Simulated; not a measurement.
# Ta2S4Sn2, r2SCAN: a self-consistent calculation at fixed positions

Program: an electronic-structure code (development build), plane waves with its own PAW datasets. The cell is disordered. It was generated, and needn't be a real material.

## Input

Lengths are in Å, energies in eV and positions fractional. Keys for the starting density, mixing and convergence are left out.

```yaml
crystal:
  lattice:
    - [6.237318, -1.06018, 0.680026]
    - [0.306384, 5.199692, -0.75308]
    - [0.70234, -0.297252, 5.715512]
  atoms:
    - { symbol: Ta, position: [0.649847, 0.260509, 0.349655] }
    - { symbol: Ta, position: [0.181157, 0.171783, 0.156132] }
    - { symbol: S, position: [0.711722, 0.749297, 0.678795] }
    - { symbol: S, position: [0.618997, 0.205918, 0.84807] }
    - { symbol: S, position: [0.006226, 0.115823, 0.665816] }
    - { symbol: S, position: [0.349501, 0.499379, 0.782115] }
    - { symbol: Sn, position: [0.929136, 0.633093, 0.997906] }
    - { symbol: Sn, position: [0.310747, 0.773925, 0.438423] }
kpoints:
  mp_grid: { grid: [3, 4, 3], shift: [0.5, 0.0, 0.5] }
magnetization:
  spin_polarized: false
scf:
  occupations: { method: fermi_dirac }
  lower_state_search: "off"
hamiltonian:
  pseudopotentials: { kind: paw }
  xc: r2scan
basis:
  ecutwfc: 500
```

## Result

- Free energy: -35583.1295 eV per cell, -4447.8912 eV per atom (its zero depends on the PAW datasets)
- Energy extrapolated to zero smearing: -35583.0232 eV per cell
- Valence electrons: 78
- k-points at the start of the run: 19
- Spin: not polarised

Electrons near each atom are the smooth valence density's integral over a sphere (radii in Å: Ta 1.40, S 1.32, Sn 1.40). The spheres may overlap, only waves up to 11 Å⁻¹ are summed, and the values aren't ionic charges.

| Atom | Electrons |
|---|---|
| Ta 1 | 10.68 |
| Ta 2 | 10.67 |
| S 3 | 5.20 |
| S 4 | 5.26 |
| S 5 | 5.21 |
| S 6 | 5.24 |
| Sn 7 | 12.08 |
| Sn 8 | 12.10 |

Long-wave Fourier components of the smooth valence density, as the integral over the cell of the density times exp(-iG·r), in electrons:

| h k l | d, Å | Re | Im |
|---|---|---|---|
| 1 0 0 | 6.165 | 1.80 | -3.11 |
| 0 0 1 | 5.532 | -0.20 | -4.59 |
| 0 1 0 | 5.154 | -1.77 | -2.01 |
| 1 0 1 | 4.648 | 7.55 | 4.65 |
| 1 -1 0 | 4.126 | -5.11 | -9.01 |
| 0 1 -1 | 4.120 | 0.79 | 0.61 |
| 1 -1 1 | 3.855 | 2.15 | -3.58 |
| 1 1 0 | 3.802 | 4.10 | -0.68 |
| 1 0 -1 | 3.735 | 19.6 | 3.36 |
| 0 1 1 | 3.498 | -13.3 | -6.44 |
| 1 1 1 | 3.153 | -24.0 | 3.00 |
| 1 1 -1 | 3.114 | -13.4 | 7.32 |
| 2 0 0 | 3.083 | -7.28 | -0.50 |
| 2 0 1 | 2.981 | 3.21 | 8.30 |

This state isn't known to be the ground state.
